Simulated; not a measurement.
# YbMn2Sb2, PBE: a self-consistent calculation at fixed positions

Program: an electronic-structure code (development build), plane waves with its own PAW datasets. The cell is a slab in vacuum. It was generated, and needn't be a real material.

## Input

Lengths are in Å, energies in eV and positions fractional. Keys for the starting density, mixing and convergence are left out.

```yaml
crystal:
  lattice:
    - [4.609012, 0.0, 0.0]
    - [-2.355209, 8.326864, 0.0]
    - [0.0, 0.0, 11.756409]
  atoms:
    - { symbol: Yb, position: [0.256412, 0.80943, 0.229712] }
    - { symbol: Mn, position: [0.693439, 0.576941, 0.035457] }
    - { symbol: Mn, position: [0.498266, 0.247676, 0.143598] }
    - { symbol: Sb, position: [0.988561, 0.082954, 0.229614] }
    - { symbol: Sb, position: [0.642326, 0.522565, 0.300177] }
kpoints:
  mp_grid: { grid: [4, 2, 1], shift: [0.0, 0.5, 0.0] }
magnetization:
  spin_polarized: false
scf:
  occupations: { method: fermi_dirac }
  lower_state_search: "off"
hamiltonian:
  pseudopotentials: { kind: paw }
  xc: pbe
basis:
  ecutwfc: 420
```

## Result

- Free energy: -34552.1318 eV per cell, -6910.4264 eV per atom (its zero depends on the PAW datasets)
- Energy extrapolated to zero smearing: -34551.7842 eV per cell
- Valence electrons: 84
- k-points at the start of the run: 4
- Spin: not polarised

Electrons near each atom are the smooth valence density's integral over a sphere (radii in Å: Yb 1.40, Mn 1.40, Sb 1.40). The spheres may overlap, only waves up to 11 Å⁻¹ are summed, and the values aren't ionic charges.

| Atom | Electrons |
|---|---|
| Yb 1 | 21.91 |
| Mn 2 | 13.77 |
| Mn 3 | 13.92 |
| Sb 4 | 13.07 |
| Sb 5 | 12.91 |

Long-wave Fourier components of the smooth valence density, as the integral over the cell of the density times exp(-iG·r), in electrons:

| h k l | d, Å | Re | Im |
|---|---|---|---|
| 0 0 1 | 11.756 | 23.5 | -65.7 |
| 0 1 0 | 8.327 | -5.84 | 8.21 |
| 0 1 1 | 6.795 | 0.76 | -5.31 |
| 0 1 -1 | 6.795 | -11.1 | 3.02 |
| 0 0 2 | 5.878 | -34.3 | -20.1 |
| 0 1 2 | 4.802 | -25.2 | -12.0 |
| 0 1 -2 | 4.802 | -10.3 | 1.11 |
| 1 -1 0 | 4.449 | 8.70 | -28.4 |
| 1 0 0 | 4.435 | -13.1 | 1.65 |
| 0 2 0 | 4.163 | -2.89 | -10.1 |
| 1 -1 1 | 4.161 | -13.5 | -14.0 |
| 1 -1 -1 | 4.161 | 23.8 | -12.0 |
| 1 0 1 | 4.150 | -15.5 | 12.6 |
| 1 0 -1 | 4.150 | -0.66 | -0.89 |

This state isn't known to be the ground state. Spin polarisation was switched off, and a magnetic state may lie much lower.
